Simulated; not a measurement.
# Ge4Zr4S4, r2SCAN: a self-consistent calculation at fixed positions

Program: an electronic-structure code (development build), plane waves with its own PAW datasets. The cell is a crystal's, with a point defect. It was generated, and needn't be a real material. It carries a charge of -1 e.

## Input

Lengths are in Å, energies in eV and positions fractional. Keys for the starting density, mixing and convergence are left out.

```yaml
crystal:
  lattice:
    - [7.230832, -0.042326, 0.087715]
    - [-0.021163, 3.670469, 0.04931]
    - [0.097937, 0.110111, 8.009235]
  atoms:
    - { symbol: Ge, position: [0.015404, 0.976597, 0.006872] }
    - { symbol: Ge, position: [0.471963, 0.018328, 0.994771] }
    - { symbol: Ge, position: [0.258837, 0.463958, 0.970548] }
    - { symbol: Zr, position: [0.751578, 0.47956, 0.003984] }
    - { symbol: Zr, position: [0.006874, 0.510293, 0.254485] }
    - { symbol: Zr, position: [0.480432, 0.510248, 0.274457] }
    - { symbol: Zr, position: [0.260929, 0.996221, 0.737617] }
    - { symbol: Ge, position: [0.737705, 0.985917, 0.730926] }
    - { symbol: S, position: [0.98197, 0.492367, 0.616631] }
    - { symbol: S, position: [0.500979, 0.499187, 0.6153] }
    - { symbol: S, position: [0.24726, 0.024342, 0.373684] }
    - { symbol: S, position: [0.741774, 0.993282, 0.369326] }
kpoints:
  mp_grid: { grid: [3, 5, 3], shift: [0.5, 0.0, 0.5] }
magnetization:
  spin_polarized: false
scf:
  occupations: { method: methfessel_paxton, width: 0.2867 }
  lower_state_search: "off"
hamiltonian:
  pseudopotentials: { kind: paw }
  xc: r2scan
total_charge: -1
basis:
  ecutwfc: 500
```

## Result

- Free energy: -37609.4944 eV per cell, -3134.1245 eV per atom (its zero depends on the PAW datasets)
- Energy extrapolated to zero smearing: -37609.4912 eV per cell
- Valence electrons: 129
- k-points at the start of the run: 23
- Spin: not polarised

Electrons near each atom are the smooth valence density's integral over a sphere (radii in Å: Ge 1.40, Zr 1.40, S 1.32). The spheres may overlap, only waves up to 11 Å⁻¹ are summed, and the values aren't ionic charges.

| Atom | Electrons |
|---|---|
| Ge 1 | 13.57 |
| Ge 2 | 13.61 |
| Ge 3 | 13.61 |
| Zr 4 | 10.41 |
| Zr 5 | 10.20 |
| Zr 6 | 10.13 |
| Zr 7 | 10.20 |
| Ge 8 | 12.81 |
| S 9 | 5.34 |
| S 10 | 5.46 |
| S 11 | 5.54 |
| S 12 | 5.41 |

Long-wave Fourier components of the smooth valence density, as the integral over the cell of the density times exp(-iG·r), in electrons:

| h k l | d, Å | Re | Im |
|---|---|---|---|
| 0 0 1 | 8.005 | 30.2 | 3.81 |
| 1 0 0 | 7.229 | -2.28 | -4.64 |
| 1 0 1 | 5.432 | -1.02 | -9.50 |
| 1 0 -1 | 5.301 | 3.11 | -4.19 |
| 0 0 2 | 4.003 | 7.53 | 2.27 |
| 0 1 0 | 3.669 | 6.94 | -1.55 |
| 2 0 0 | 3.614 | -0.76 | 3.73 |
| 1 0 2 | 3.539 | 6.94 | -11.3 |
| 1 0 -2 | 3.466 | -5.89 | -4.50 |
| 0 1 1 | 3.371 | 4.00 | 17.0 |
| 2 0 1 | 3.325 | 3.92 | -20.2 |
| 0 1 -1 | 3.301 | 3.63 | -22.0 |
| 1 -1 0 | 3.288 | 1.96 | 2.39 |
| 2 0 -1 | 3.264 | 2.94 | 24.9 |

This state isn't known to be the ground state.
